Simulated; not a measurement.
# Tl3Y3Mg3, a composed functional: a self-consistent calculation at fixed positions

Program: an electronic-structure code (development build), plane waves with its own PAW datasets. The cell is disordered. It was generated, and needn't be a real material.

## Input

Lengths are in Å, energies in eV and positions fractional. Keys for the starting density, mixing and convergence are left out.

```yaml
crystal:
  lattice:
    - [6.220852, -0.176509, 0.376065]
    - [-0.05649, 6.861819, 0.299249]
    - [1.557975, -0.481408, 5.785862]
  atoms:
    - { symbol: Tl, position: [0.799988, 0.284624, 0.086924] }
    - { symbol: Tl, position: [0.538292, 0.609963, 0.052689] }
    - { symbol: "Y", position: [0.304983, 0.223429, 0.393853] }
    - { symbol: "Y", position: [0.735918, 0.205857, 0.609111] }
    - { symbol: "Y", position: [0.506122, 0.719263, 0.568072] }
    - { symbol: Tl, position: [0.009812, 0.552501, 0.327184] }
    - { symbol: Mg, position: [0.266282, 0.324953, 0.913427] }
    - { symbol: Mg, position: [0.038497, 0.910655, 0.729932] }
    - { symbol: Mg, position: [0.972957, 0.929863, 0.20431] }
kpoints:
  mp_grid: { grid: [3, 3, 3], shift: [0.0, 0.0, 0.5] }
magnetization:
  spin_polarized: false
scf:
  occupations: { method: fermi_dirac }
  lower_state_search: "off"
hamiltonian:
  pseudopotentials: { kind: paw }
  xc: { exchange: r2scan, correlation: pbesol }
basis:
  ecutwfc: 500
```

## Result

- Free energy: -51801.3414 eV per cell, -5755.7046 eV per atom (its zero depends on the PAW datasets)
- Energy extrapolated to zero smearing: -51801.2335 eV per cell
- Valence electrons: 102
- k-points at the start of the run: 14
- Spin: not polarised

Electrons near each atom are the smooth valence density's integral over a sphere (radii in Å: Tl 1.40, Y 1.40, Mg 1.40). The spheres may overlap, only waves up to 11 Å⁻¹ are summed, and the values aren't ionic charges.

| Atom | Electrons |
|---|---|
| Tl 1 | 11.54 |
| Tl 2 | 11.43 |
| Y 3 | 8.89 |
| Y 4 | 8.92 |
| Y 5 | 8.77 |
| Tl 6 | 11.49 |
| Mg 7 | 9.05 |
| Mg 8 | 8.91 |
| Mg 9 | 8.97 |

Long-wave Fourier components of the smooth valence density, as the integral over the cell of the density times exp(-iG·r), in electrons:

| h k l | d, Å | Re | Im |
|---|---|---|---|
| 0 1 0 | 6.861 | -7.81 | -8.55 |
| 1 0 0 | 5.908 | 7.69 | 3.62 |
| 0 0 1 | 5.695 | 2.01 | -9.99 |
| 1 0 1 | 4.964 | 2.41 | -6.11 |
| 1 -1 0 | 4.527 | 12.2 | 2.40 |
| 0 1 -1 | 4.450 | -7.55 | -13.9 |
| 1 1 0 | 4.428 | 13.5 | -0.42 |
| 0 1 1 | 4.317 | -7.83 | 4.31 |
| 1 -1 1 | 4.112 | 7.10 | 8.09 |
| 1 1 1 | 3.937 | 10.0 | 3.58 |
| 1 0 -1 | 3.571 | -4.67 | 10.3 |
| 0 2 0 | 3.431 | -12.1 | 1.87 |
| 1 1 -1 | 3.176 | 7.64 | -9.48 |
| 1 -1 -1 | 3.160 | 12.2 | -0.44 |

This state isn't known to be the ground state.
